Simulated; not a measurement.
# Si2Ti6B, a composed functional: a self-consistent calculation at fixed positions

Program: an electronic-structure code (development build), plane waves with its own PAW datasets. The cell is a slab in vacuum. It was generated, and needn't be a real material.

## Input

Lengths are in Å, energies in eV and positions fractional. Keys for the starting density, mixing and convergence are left out.

```yaml
crystal:
  lattice:
    - [7.607683, 0.0, 0.0]
    - [-3.397096, 6.257442, 0.0]
    - [0.0, 0.0, 19.38951401]
  atoms:
    - { symbol: Si, position: [0.703195, 0.35744, 0.44712938] }
    - { symbol: Si, position: [0.445819, 0.726327, 0.49715453] }
    - { symbol: Ti, position: [0.078505, 0.443683, 0.47334242] }
    - { symbol: Ti, position: [0.618635, 0.107743, 0.56161872] }
    - { symbol: Ti, position: [0.76633, 0.68752, 0.53287306] }
    - { symbol: Ti, position: [0.195095, 0.852915, 0.54662836] }
    - { symbol: Ti, position: [0.783382, 0.012215, 0.43838128] }
    - { symbol: Ti, position: [0.378098, 0.307065, 0.50986523] }
    - { symbol: B, position: [0.073605, 0.033845, 0.47035074] }
kpoints:
  mp_grid: { grid: [3, 3, 1], shift: [0.0, 0.5, 0.0] }
magnetization:
  spin_polarized: false
scf:
  occupations: { method: fermi_dirac }
  lower_state_search: "off"
hamiltonian:
  pseudopotentials: { kind: paw }
  xc: { exchange: { rpw86: 0.32, slater: 0.68 }, correlation: pbe }
efield:
  axis: 3
  dipole_correction: true
basis:
  ecutwfc: 420
```

## Result

- Free energy: -16102.7327 eV per cell, -1789.1925 eV per atom (its zero depends on the PAW datasets)
- Energy extrapolated to zero smearing: -16102.4374 eV per cell
- Valence electrons: 83
- k-points at the start of the run: 5
- Spin: not polarised

Electrons near each atom are the smooth valence density's integral over a sphere (radii in Å: Si 1.40, Ti 1.40, B 1.15). The spheres may overlap, only waves up to 11 Å⁻¹ are summed, and the values aren't ionic charges.

| Atom | Electrons |
|---|---|
| Si 1 | 3.14 |
| Si 2 | 3.33 |
| Ti 3 | 10.62 |
| Ti 4 | 10.62 |
| Ti 5 | 10.62 |
| Ti 6 | 10.70 |
| Ti 7 | 10.76 |
| Ti 8 | 10.72 |
| B 9 | 2.46 |

Long-wave Fourier components of the smooth valence density, as its integral over the cell times exp(-iG·r), in electrons:

| h k l | d, Å | Re | Im |
|---|---|---|---|
| 0 0 1 | 19.390 | -78.7 | 2.69 |
| 0 0 2 | 9.695 | 67.0 | -5.06 |
| 1 0 0 | 6.686 | -0.81 | 6.32 |
| 0 0 3 | 6.463 | -50.7 | 6.91 |
| 1 0 1 | 6.321 | 2.86 | -9.73 |
| 1 0 -1 | 6.321 | -1.62 | -0.62 |
| 1 -1 0 | 6.312 | -2.79 | 0.29 |
| 0 1 0 | 6.257 | 7.40 | -2.79 |
| 1 -1 1 | 6.002 | 9.54 | -2.35 |
| 1 -1 -1 | 6.002 | -5.64 | 2.20 |
| 0 1 1 | 5.955 | -9.06 | 4.16 |
| 0 1 -1 | 5.955 | -3.15 | 0.91 |
| 1 0 2 | 5.504 | -3.98 | 10.4 |
| 1 0 -2 | 5.504 | 3.72 | -6.26 |

This state isn't known to be the ground state.
